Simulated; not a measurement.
# BaO, r2SCAN: a self-consistent calculation at fixed positions

Program: an electronic-structure code (development build), plane waves with its own PAW datasets. The cell is a known structure type with other elements put in, then strained and with its atoms displaced. It was generated, and needn't be a real material.

## Input

Lengths are in Å, energies in eV and positions fractional. Keys for the starting density, mixing and convergence are left out.

```yaml
crystal:
  lattice:
    - [-0.053612, 2.781398, 2.596717]
    - [2.721498, -0.087812, 2.630917]
    - [2.660062, 2.754161, -0.026375]
  atoms:
    - { symbol: Ba, position: [0.11304, 0.889874, 0.94864] }
    - { symbol: O, position: [0.556334, 0.541136, 0.305975] }
kpoints:
  mp_grid: { grid: [6, 6, 6], shift: [0.0, 0.0, 0.0] }
magnetization:
  spin_polarized: false
scf:
  occupations: { method: cold, width: 0.0202 }
hamiltonian:
  pseudopotentials: { kind: paw }
  xc: r2scan
basis:
  ecutwfc: 500
```

## Result

- Free energy: -6535.5648 eV per cell, -3267.7824 eV per atom (its zero depends on the PAW datasets)
- Energy extrapolated to zero smearing: -6535.5648 eV per cell
- Valence electrons: 16
- k-points at the start of the run: 112
- Spin: not polarised

Electrons near each atom are the smooth valence density's integral over a sphere (radii in Å: Ba 1.40, O 0.95). The spheres may overlap, only waves up to 11 Å⁻¹ are summed, and the values aren't ionic charges.

| Atom | Electrons |
|---|---|
| Ba 1 | 7.56 |
| O 2 | 5.70 |

Long-wave Fourier components of the smooth valence density, as the integral over the cell of the density times exp(-iG·r), in electrons:

| h k l | d, Å | Re | Im |
|---|---|---|---|
| 0 1 0 | 3.204 | -1.66 | 3.70 |
| 1 0 0 | 3.151 | -1.62 | -0.80 |
| 0 0 1 | 3.113 | 1.88 | -3.25 |
| 1 1 1 | 3.073 | -0.41 | -1.59 |
| 1 0 1 | 2.809 | 5.73 | 2.26 |
| 0 1 1 | 2.716 | 4.00 | 5.97 |
| 1 1 0 | 2.627 | 6.07 | -2.48 |
| 1 -1 0 | 1.994 | 3.14 | -1.17 |
| 0 1 -1 | 1.940 | 0.97 | -2.60 |
| 1 1 2 | 1.913 | -0.17 | 3.12 |
| 2 1 1 | 1.898 | 3.28 | 0.44 |
| 1 2 1 | 1.890 | 2.93 | 1.45 |
| 1 0 -1 | 1.886 | 0.30 | -3.27 |
| 1 -1 1 | 1.709 | -0.85 | -2.27 |

This state isn't known to be the ground state.
